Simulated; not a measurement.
# O2H12B2, revPBE: a self-consistent calculation at fixed positions

Program: an electronic-structure code (development build), plane waves with its own PAW datasets. The cell is a known structure type with other elements put in, at an estimated volume. It was generated, and needn't be a real material.

## Input

Lengths are in Å, energies in eV and positions fractional. Keys for the starting density, mixing and convergence are left out.

```yaml
crystal:
  lattice:
    - [5.416504, 0.0, 0.0]
    - [0.0, 4.906479, 0.0]
    - [0.0, 0.0, 5.005874]
  atoms:
    - { symbol: O, position: [0.0, 0.235, 0.314] }
    - { symbol: O, position: [0.5, 0.765, 0.814] }
    - { symbol: H, position: [0.0, 0.453, 0.341] }
    - { symbol: H, position: [0.5, 0.547, 0.841] }
    - { symbol: H, position: [0.14, 0.148, 0.397] }
    - { symbol: H, position: [0.36, 0.852, 0.897] }
    - { symbol: H, position: [0.86, 0.148, 0.397] }
    - { symbol: H, position: [0.64, 0.852, 0.897] }
    - { symbol: B, position: [0.0, 0.185, 0.0] }
    - { symbol: B, position: [0.5, 0.815, 0.5] }
    - { symbol: H, position: [0.0, 0.957, 0.94] }
    - { symbol: H, position: [0.5, 0.043, 0.44] }
    - { symbol: H, position: [0.185, 0.264, 0.9] }
    - { symbol: H, position: [0.315, 0.736, 0.4] }
    - { symbol: H, position: [0.815, 0.264, 0.9] }
    - { symbol: H, position: [0.685, 0.736, 0.4] }
kpoints:
  mp_grid: { grid: [4, 4, 4], shift: [0.0, 0.0, 0.5] }
magnetization:
  spin_polarized: false
scf:
  occupations: { method: cold, width: 0.0585 }
  lower_state_search: "off"
hamiltonian:
  pseudopotentials: { kind: paw }
  xc: revpbe
basis:
  ecutwfc: 420
```

## Result

- Free energy: -1633.6694 eV per cell, -102.1043 eV per atom (its zero depends on the PAW datasets)
- Energy extrapolated to zero smearing: -1633.6695 eV per cell
- Valence electrons: 30
- k-points at the start of the run: 18
- Spin: not polarised

Electrons near each atom are the smooth valence density's integral over a sphere (radii in Å: O 0.95, H 0.66, B 1.15). The spheres may overlap, only waves up to 11 Å⁻¹ are summed, and the values aren't ionic charges.

| Atom | Electrons |
|---|---|
| O 1 | 6.17 |
| O 2 | 6.17 |
| H 3 | 0.80 |
| H 4 | 0.80 |
| H 5 | 1.03 |
| H 6 | 1.03 |
| H 7 | 1.03 |
| H 8 | 1.03 |
| B 9 | 3.80 |
| B 10 | 3.80 |
| H 11 | 0.83 |
| H 12 | 0.83 |
| H 13 | 0.80 |
| H 14 | 0.80 |
| H 15 | 0.80 |
| H 16 | 0.80 |

Long-wave Fourier components of the smooth valence density, as its integral over the cell times exp(-iG·r), in electrons:

| h k l | d, Å | Re | Im |
|---|---|---|---|
| 0 1 0 | 4.907 | 4.36 | 0.00 |
| 1 0 1 | 3.676 | 0.55 | -9.28 |
| 1 0 -1 | 3.676 | 0.55 | 9.28 |
| 1 1 0 | 3.636 | 0.00 | -15.0 |
| 1 -1 0 | 3.636 | 0.00 | 15.0 |
| 0 1 1 | 3.504 | -8.03 | -0.10 |
| 0 1 -1 | 3.504 | 8.03 | -0.10 |
| 1 1 1 | 2.942 | 1.96 | 0.07 |
| 1 1 -1 | 2.942 | 1.96 | -0.07 |
| 1 -1 1 | 2.942 | 1.96 | 0.07 |
| 1 -1 -1 | 2.942 | 1.96 | -0.07 |
| 2 0 0 | 2.708 | 10.8 | 0.00 |
| 0 0 2 | 2.503 | -1.17 | 11.4 |
| 0 2 0 | 2.453 | -9.68 | 0.00 |

This state isn't known to be the ground state.
